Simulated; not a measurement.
# Co3Ga2, r2SCAN: a self-consistent calculation at fixed positions

Program: an electronic-structure code (development build), plane waves with its own PAW datasets. The cell is a known structure type with other elements put in, at an estimated volume. It was generated, and needn't be a real material.

## Input

Lengths are in Å, energies in eV and positions fractional. Keys for the starting density, mixing and convergence are left out.

```yaml
crystal:
  lattice:
    - [2.130727, 3.690524, 0.0]
    - [-2.130727, 3.690524, 0.0]
    - [-2.130727, 1.230171, 4.520048]
  atoms:
    - { symbol: Co, position: [0.405, 0.19, 0.215] }
    - { symbol: Co, position: [0.595, 0.81, 0.785] }
    - { symbol: Co, position: [0.0, 0.0, 0.0] }
    - { symbol: Ga, position: [0.8013, 0.3974, 0.4039] }
    - { symbol: Ga, position: [0.1987, 0.6026, 0.5961] }
kpoints:
  mp_grid: { grid: [5, 6, 4], shift: [0.5, 0.5, 0.0] }
magnetization:
  spin_polarized: false
scf:
  occupations: { method: fermi_dirac, width: 0.1331 }
  lower_state_search: "off"
hamiltonian:
  pseudopotentials: { kind: paw }
  xc: r2scan
basis:
  ecutwfc: 500
```

## Result

- Free energy: -22972.6219 eV per cell, -4594.5244 eV per atom (its zero depends on the PAW datasets)
- Energy extrapolated to zero smearing: -22972.3246 eV per cell
- Valence electrons: 77
- k-points at the start of the run: 60
- Spin: not polarised

Electrons near each atom are the smooth valence density's integral over a sphere (radii in Å: Co 1.39, Ga 1.40). The spheres may overlap, only waves up to 11 Å⁻¹ are summed, and the values aren't ionic charges.

| Atom | Electrons |
|---|---|
| Co 1 | 16.51 |
| Co 2 | 16.51 |
| Co 3 | 16.43 |
| Ga 4 | 12.12 |
| Ga 5 | 12.12 |

Long-wave Fourier components of the smooth valence density, as its integral over the cell times exp(-iG·r), in electrons:

| h k l | d, Å | Re | Im |
|---|---|---|---|
| 0 0 1 | 4.520 | 3.38 | 0.00 |
| 1 1 0 | 3.561 | -2.69 | 0.00 |
| 1 0 0 | 3.561 | -2.69 | 0.00 |
| 0 1 1 | 3.561 | -2.69 | 0.00 |
| 0 1 0 | 3.241 | 7.65 | 0.00 |
| 1 0 -1 | 3.241 | 7.65 | 0.00 |
| 1 1 1 | 3.241 | 7.65 | 0.00 |
| 0 1 2 | 2.497 | -0.63 | 0.00 |
| 1 0 1 | 2.497 | -0.63 | 0.00 |
| 1 1 -1 | 2.497 | -0.63 | 0.00 |
| 0 0 2 | 2.260 | -3.22 | 0.00 |
| 0 1 -1 | 2.185 | 45.3 | 0.00 |
| 1 0 -2 | 2.185 | 45.3 | 0.00 |
| 1 1 2 | 2.185 | 45.3 | 0.00 |

This state isn't known to be the ground state.
